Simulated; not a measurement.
# Zr4O4S4, r2SCAN: a self-consistent calculation at fixed positions

Program: an electronic-structure code (development build), plane waves with its own PAW datasets. The cell is strained, with displaced atoms. It was generated, and needn't be a real material.

## Input

Lengths are in Å, energies in eV and positions fractional. Keys for the starting density, mixing and convergence are left out.

```yaml
crystal:
  lattice:
    - [5.623387, -0.058637, 0.038288]
    - [-0.058637, 5.596489, -0.053349]
    - [0.038288, -0.053349, 5.707938]
  atoms:
    - { symbol: Zr, position: [0.321997, 0.298758, 0.310095] }
    - { symbol: Zr, position: [0.202296, 0.683053, 0.806198] }
    - { symbol: Zr, position: [0.790594, 0.183127, 0.684179] }
    - { symbol: Zr, position: [0.688639, 0.78798, 0.174917] }
    - { symbol: O, position: [0.91985, 0.960432, 0.905027] }
    - { symbol: O, position: [0.566032, 0.069072, 0.417641] }
    - { symbol: O, position: [0.399751, 0.569831, 0.071472] }
    - { symbol: O, position: [0.069586, 0.420577, 0.553201] }
    - { symbol: S, position: [0.580421, 0.579847, 0.584095] }
    - { symbol: S, position: [0.923279, 0.42348, 0.052061] }
    - { symbol: S, position: [0.064799, 0.906351, 0.41361] }
    - { symbol: S, position: [0.444403, 0.070357, 0.941325] }
kpoints:
  mp_grid: { grid: [3, 3, 3], shift: [0.5, 0.5, 0.5] }
magnetization:
  spin_polarized: false
scf:
  occupations: { method: fermi_dirac }
  lower_state_search: "off"
hamiltonian:
  pseudopotentials: { kind: paw }
  xc: r2scan
basis:
  ecutwfc: 500
```

## Result

- Free energy: -22699.0858 eV per cell, -1891.5905 eV per atom (its zero depends on the PAW datasets)
- Energy extrapolated to zero smearing: -22699.0858 eV per cell
- Valence electrons: 96
- k-points at the start of the run: 14
- Spin: not polarised

Electrons near each atom are the smooth valence density's integral over a sphere (radii in Å: Zr 1.40, O 0.95, S 1.32). The spheres may overlap, only waves up to 11 Å⁻¹ are summed, and the values aren't ionic charges.

| Atom | Electrons |
|---|---|
| Zr 1 | 10.24 |
| Zr 2 | 10.11 |
| Zr 3 | 10.36 |
| Zr 4 | 10.08 |
| O 5 | 5.79 |
| O 6 | 5.83 |
| O 7 | 5.85 |
| O 8 | 5.77 |
| S 9 | 5.58 |
| S 10 | 5.59 |
| S 11 | 5.53 |
| S 12 | 5.66 |

Long-wave Fourier components of the smooth valence density, as the integral over the cell of the density times exp(-iG·r), in electrons:

| h k l | d, Å | Re | Im |
|---|---|---|---|
| 0 0 1 | 5.707 | 0.54 | 0.23 |
| 1 0 0 | 5.622 | -2.11 | 0.68 |
| 0 1 0 | 5.595 | -0.18 | -0.43 |
| 0 1 -1 | 4.033 | -0.23 | 11.4 |
| 1 0 1 | 4.032 | -2.39 | 11.8 |
| 1 -1 0 | 4.008 | -1.19 | 12.9 |
| 1 0 -1 | 3.979 | 1.02 | -11.7 |
| 0 1 1 | 3.958 | -0.41 | 12.2 |
| 1 1 0 | 3.925 | 0.28 | 13.0 |
| 1 -1 1 | 3.315 | 0.57 | -15.3 |
| 1 -1 -1 | 3.245 | 6.09 | 19.0 |
| 1 1 -1 | 3.240 | 4.20 | -19.4 |
| 1 1 1 | 3.228 | 3.15 | 18.0 |
| 0 0 2 | 2.853 | 1.17 | 0.75 |

This state isn't known to be the ground state.
